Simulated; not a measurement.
# CmO2, r2SCAN +U with spin-orbit coupling: a self-consistent calculation at fixed positions

Program: an electronic-structure code (development build), plane waves with its own PAW datasets. The cell is a known structure type with other elements put in, at an estimated volume. It was generated, and needn't be a real material.

## Input

Lengths are in Å, energies in eV and positions fractional. Keys for the starting density, mixing and convergence are left out.

```yaml
crystal:
  lattice:
    - [0.0, 2.65726629, 2.65726629]
    - [2.65726629, 0.0, 2.65726629]
    - [2.65726629, 2.65726629, 0.0]
  atoms:
    - { symbol: Cm, position: [0.0, 0.0, 0.0] }
    - { symbol: O, position: [0.25, 0.25, 0.25] }
    - { symbol: O, position: [0.75, 0.75, 0.75] }
kpoints:
  mp_grid: { grid: [6, 6, 6], shift: [0.0, 0.0, 0.0] }
magnetization:
  noncollinear: true
  spin_orbit: true
scf:
  occupations: { method: fermi_dirac }
hamiltonian:
  pseudopotentials: { kind: paw_fr }
  xc: r2scan
  hubbard:
    projectors: all-electron-ortho-atomic
    sites: [{ species: Cm, l: f, u_eff: 6.85 }]
basis:
  ecutwfc: 500
```

## Result

- Free energy: -17310.2891 eV per cell, -5770.0964 eV per atom (its zero depends on the PAW datasets)
- Energy extrapolated to zero smearing: -17310.2891 eV per cell
- Valence electrons: 30
- k-points at the start of the run: 16
- Spin: spinor wavefunctions, with every site's spin moment under 0.01 μB

Electrons near each atom are the smooth valence density's integral over a sphere (radii in Å: Cm 1.40, O 0.95). The spheres may overlap, only waves up to 11 Å⁻¹ are summed, and the values aren't ionic charges.

| Atom | Electrons |
|---|---|
| Cm 1 | 15.32 |
| O 2 | 5.81 |
| O 3 | 5.81 |

Eigenvalues of the Hubbard occupation matrices (spin and orbital together):

- Cm 1 5f: 0.04 0.04 0.05 0.05 0.05 0.05 0.13 0.13 1.00 1.00 1.00 1.00 1.00 1.00

Long-wave Fourier components of the smooth valence density, as its integral over the cell times exp(-iG·r), in electrons:

| h k l | d, Å | Re | Im |
|---|---|---|---|
| 0 0 1 | 3.068 | 9.62 | 0.00 |
| 0 1 0 | 3.068 | 9.62 | 0.00 |
| 1 0 0 | 3.068 | 9.62 | 0.00 |
| 1 1 1 | 3.068 | 9.62 | 0.00 |
| 0 1 1 | 2.657 | -0.25 | 0.00 |
| 1 0 1 | 2.657 | -0.25 | 0.00 |
| 1 1 0 | 2.657 | -0.25 | 0.00 |
| 1 2 1 | 1.879 | 10.3 | 0.00 |
| 2 1 1 | 1.879 | 10.3 | 0.00 |
| 0 1 -1 | 1.879 | 10.3 | 0.00 |
| 1 0 -1 | 1.879 | 10.3 | 0.00 |
| 1 1 2 | 1.879 | 10.3 | 0.00 |
| 1 -1 0 | 1.879 | 10.3 | 0.00 |
| 1 1 -1 | 1.602 | 3.18 | 0.00 |

A later search on this cell and these settings reached a lower state, so the state above isn't the ground state. An open f shell has many self-consistent states, and a run often ends in a higher one.
